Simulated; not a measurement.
# Re2O4, r2SCAN: a self-consistent calculation at fixed positions

Program: an electronic-structure code (development build), plane waves with its own PAW datasets. The cell is a known structure type with other elements put in, at an estimated volume. It was generated, and needn't be a real material.

## Input

Lengths are in Å, energies in eV and positions fractional. Keys for the starting density, mixing and convergence are left out.

```yaml
crystal:
  lattice:
    - [4.64848691, 0.0, 0.0]
    - [0.0, 4.64848691, 0.0]
    - [0.0, 0.0, 3.05569066]
  atoms:
    - { symbol: Re, position: [0.0, 0.0, 0.0], spin: 3.0 }
    - { symbol: Re, position: [0.5, 0.5, 0.5], spin: -3.0 }
    - { symbol: O, position: [0.304, 0.304, 0.0] }
    - { symbol: O, position: [0.696, 0.696, 0.0] }
    - { symbol: O, position: [0.804, 0.196, 0.5] }
    - { symbol: O, position: [0.196, 0.804, 0.5] }
kpoints:
  mp_grid: { grid: [4, 4, 6], shift: [0.0, 0.0, 0.0] }
magnetization:
  spin_polarized: true
scf:
  occupations: { method: fermi_dirac }
hamiltonian:
  pseudopotentials: { kind: paw }
  xc: r2scan
basis:
  ecutwfc: 500
```

## Result

- Free energy: -24034.2710 eV per cell, -4005.7118 eV per atom (its zero depends on the PAW datasets)
- Energy extrapolated to zero smearing: -24034.2463 eV per cell
- Valence electrons: 54
- k-points at the start of the run: 28
- Spin: collinear
- Total spin moment of the cell: about 0.0 μB

Electrons near each atom are the smooth valence density's integral over a sphere (radii in Å: Re 1.40, O 0.95). The spheres may overlap, only waves up to 11 Å⁻¹ are summed, and the values aren't ionic charges. The spin moments are the program's own, from other spheres that don't overlap.

| Atom | Electrons | Spin moment, μB |
|---|---|---|
| Re 1 | 14.17 | 1.19 |
| Re 2 | 14.17 | -1.19 |
| O 3 | 5.86 | -0.07 |
| O 4 | 5.86 | -0.07 |
| O 5 | 5.86 | 0.07 |
| O 6 | 5.86 | 0.07 |

Long-wave Fourier components of the smooth valence density, as its integral over the cell times exp(-iG·r), in electrons:

| h k l | d, Å | Re | Im |
|---|---|---|---|
| 1 1 0 | 3.287 | 19.6 | 0.00 |
| 1 -1 0 | 3.287 | 19.6 | 0.00 |
| 0 1 1 | 2.553 | 8.25 | 0.00 |
| 0 1 -1 | 2.553 | 8.25 | 0.00 |
| 1 0 1 | 2.553 | 8.25 | 0.00 |
| 1 0 -1 | 2.553 | 8.25 | 0.00 |
| 0 2 0 | 2.324 | 0.66 | 0.00 |
| 2 0 0 | 2.324 | 0.66 | 0.00 |
| 1 1 1 | 2.238 | -12.4 | 0.00 |
| 1 1 -1 | 2.238 | -12.4 | 0.00 |
| 1 -1 1 | 2.238 | 12.4 | 0.00 |
| 1 -1 -1 | 2.238 | 12.4 | 0.00 |
| 1 2 0 | 2.079 | 7.61 | 0.00 |
| 1 -2 0 | 2.079 | -7.61 | 0.00 |

This state isn't known to be the ground state.
